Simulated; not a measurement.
# P4K4Pd2, PBE: a self-consistent calculation at fixed positions

Program: an electronic-structure code (development build), plane waves with its own PAW datasets. The cell is strained, with displaced atoms. It was generated, and needn't be a real material.

## Input

Lengths are in Å, energies in eV and positions fractional. Keys for the starting density, mixing and convergence are left out.

```yaml
crystal:
  lattice:
    - [6.560732, 0.021196, 0.170738]
    - [3.257189, -6.806653, 0.155005]
    - [-0.158513, 0.059124, -6.019185]
  atoms:
    - { symbol: P, position: [0.286636, 0.780095, 0.756268] }
    - { symbol: P, position: [0.708789, 0.226957, 0.243738] }
    - { symbol: P, position: [0.059322, 0.214607, 0.235292] }
    - { symbol: P, position: [0.939649, 0.783945, 0.744954] }
    - { symbol: K, position: [0.408517, 0.177862, 0.758146] }
    - { symbol: K, position: [0.577248, 0.847757, 0.264382] }
    - { symbol: Pd, position: [0.9985, 0.010502, 0.004231] }
    - { symbol: Pd, position: [0.995156, 0.00782, 0.503707] }
    - { symbol: K, position: [0.70026, 0.576309, 0.741847] }
    - { symbol: K, position: [0.283378, 0.4297, 0.244146] }
kpoints:
  mp_grid: { grid: [3, 3, 3], shift: [0.0, 0.5, 0.5] }
magnetization:
  spin_polarized: false
scf:
  occupations: { method: fermi_dirac }
  lower_state_search: "off"
hamiltonian:
  pseudopotentials: { kind: paw }
  xc: pbe
basis:
  ecutwfc: 420
```

## Result

- Free energy: -23121.5685 eV per cell, -2312.1568 eV per atom (its zero depends on the PAW datasets)
- Energy extrapolated to zero smearing: -23121.5631 eV per cell
- Valence electrons: 92
- k-points at the start of the run: 14
- Spin: not polarised

Electrons near each atom are the smooth valence density's integral over a sphere (radii in Å: P 1.39, K 1.40, Pd 1.40). The spheres may overlap, only waves up to 11 Å⁻¹ are summed, and the values aren't ionic charges.

| Atom | Electrons |
|---|---|
| P 1 | 4.65 |
| P 2 | 4.68 |
| P 3 | 4.86 |
| P 4 | 4.66 |
| K 5 | 7.82 |
| K 6 | 7.83 |
| Pd 7 | 17.60 |
| Pd 8 | 17.41 |
| K 9 | 8.03 |
| K 10 | 8.02 |

Long-wave Fourier components of the smooth valence density, as its integral over the cell times exp(-iG·r), in electrons:

| h k l | d, Å | Re | Im |
|---|---|---|---|
| 0 1 0 | 6.816 | 30.1 | -2.28 |
| 0 0 1 | 6.012 | 0.13 | -0.03 |
| 1 0 0 | 5.924 | 20.9 | -0.12 |
| 1 1 0 | 5.890 | 22.1 | -0.90 |
| 0 1 -1 | 4.555 | 7.38 | -0.98 |
| 0 1 1 | 4.464 | -7.31 | -2.42 |
| 1 1 -1 | 4.330 | -2.47 | -0.43 |
| 1 0 -1 | 4.303 | 2.72 | -1.14 |
| 1 0 1 | 4.141 | -2.04 | -1.74 |
| 1 1 1 | 4.094 | 3.33 | 0.56 |
| 1 -1 0 | 3.747 | 32.3 | 2.44 |
| 1 2 0 | 3.721 | 31.2 | -2.57 |
| 0 2 0 | 3.408 | 18.3 | -2.18 |
| 2 1 0 | 3.277 | 41.0 | 0.51 |

This state isn't known to be the ground state.
